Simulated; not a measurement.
# P2Dy2Sn2, PBE: a self-consistent calculation at fixed positions

Program: an electronic-structure code (development build), plane waves with its own PAW datasets. The cell is a known structure type with other elements put in, then strained and with its atoms displaced. It was generated, and needn't be a real material.

## Input

Lengths are in Å, energies in eV and positions fractional. Keys for the starting density, mixing and convergence are left out.

```yaml
crystal:
  lattice:
    - [4.162435, -0.016752, 0.009187]
    - [-0.016752, 4.166391, 0.021854]
    - [0.018815, 0.044757, 8.611683]
  atoms:
    - { symbol: P, position: [0.322535, 0.29885, 0.164001] }
    - { symbol: P, position: [0.762672, 0.751172, 0.833334] }
    - { symbol: Dy, position: [0.218932, 0.244649, 0.83446] }
    - { symbol: Dy, position: [0.725244, 0.841274, 0.139495] }
    - { symbol: Sn, position: [0.259353, 0.274405, 0.467585] }
    - { symbol: Sn, position: [0.693526, 0.744739, 0.54802] }
kpoints:
  mp_grid: { grid: [4, 4, 2], shift: [0.0, 0.5, 0.0] }
magnetization:
  spin_polarized: false
scf:
  occupations: { method: fermi_dirac }
  lower_state_search: "off"
hamiltonian:
  pseudopotentials: { kind: paw }
  xc: pbe
basis:
  ecutwfc: 420
```

## Result

- Free energy: -34767.9007 eV per cell, -5794.6501 eV per atom (its zero depends on the PAW datasets)
- Energy extrapolated to zero smearing: -34767.1254 eV per cell
- Valence electrons: 78
- k-points at the start of the run: 16
- Spin: not polarised

Electrons near each atom are the smooth valence density's integral over a sphere (radii in Å: P 1.39, Dy 1.40, Sn 1.40). The spheres may overlap, only waves up to 11 Å⁻¹ are summed, and the values aren't ionic charges.

| Atom | Electrons |
|---|---|
| P 1 | 4.58 |
| P 2 | 4.65 |
| Dy 3 | 17.89 |
| Dy 4 | 17.95 |
| Sn 5 | 12.30 |
| Sn 6 | 12.34 |

Long-wave Fourier components of the smooth valence density, as its integral over the cell times exp(-iG·r), in electrons:

| h k l | d, Å | Re | Im |
|---|---|---|---|
| 0 0 1 | 8.611 | 0.93 | 3.01 |
| 0 0 2 | 4.306 | 4.84 | -3.58 |
| 0 1 0 | 4.166 | 6.03 | -2.18 |
| 1 0 0 | 4.162 | -4.69 | -0.21 |
| 0 1 1 | 3.766 | 19.2 | -4.10 |
| 1 0 1 | 3.754 | 17.5 | 7.41 |
| 1 0 -1 | 3.741 | -11.1 | -1.66 |
| 0 1 -1 | 3.735 | -5.95 | 5.32 |
| 0 1 2 | 3.010 | 23.6 | -2.73 |
| 1 0 2 | 2.999 | 24.3 | 8.90 |
| 1 0 -2 | 2.986 | -30.8 | -3.86 |
| 0 1 -2 | 2.978 | -28.6 | 9.72 |
| 1 -1 0 | 2.957 | 40.7 | 13.2 |
| 1 1 0 | 2.933 | -41.6 | 2.23 |

This state isn't known to be the ground state.
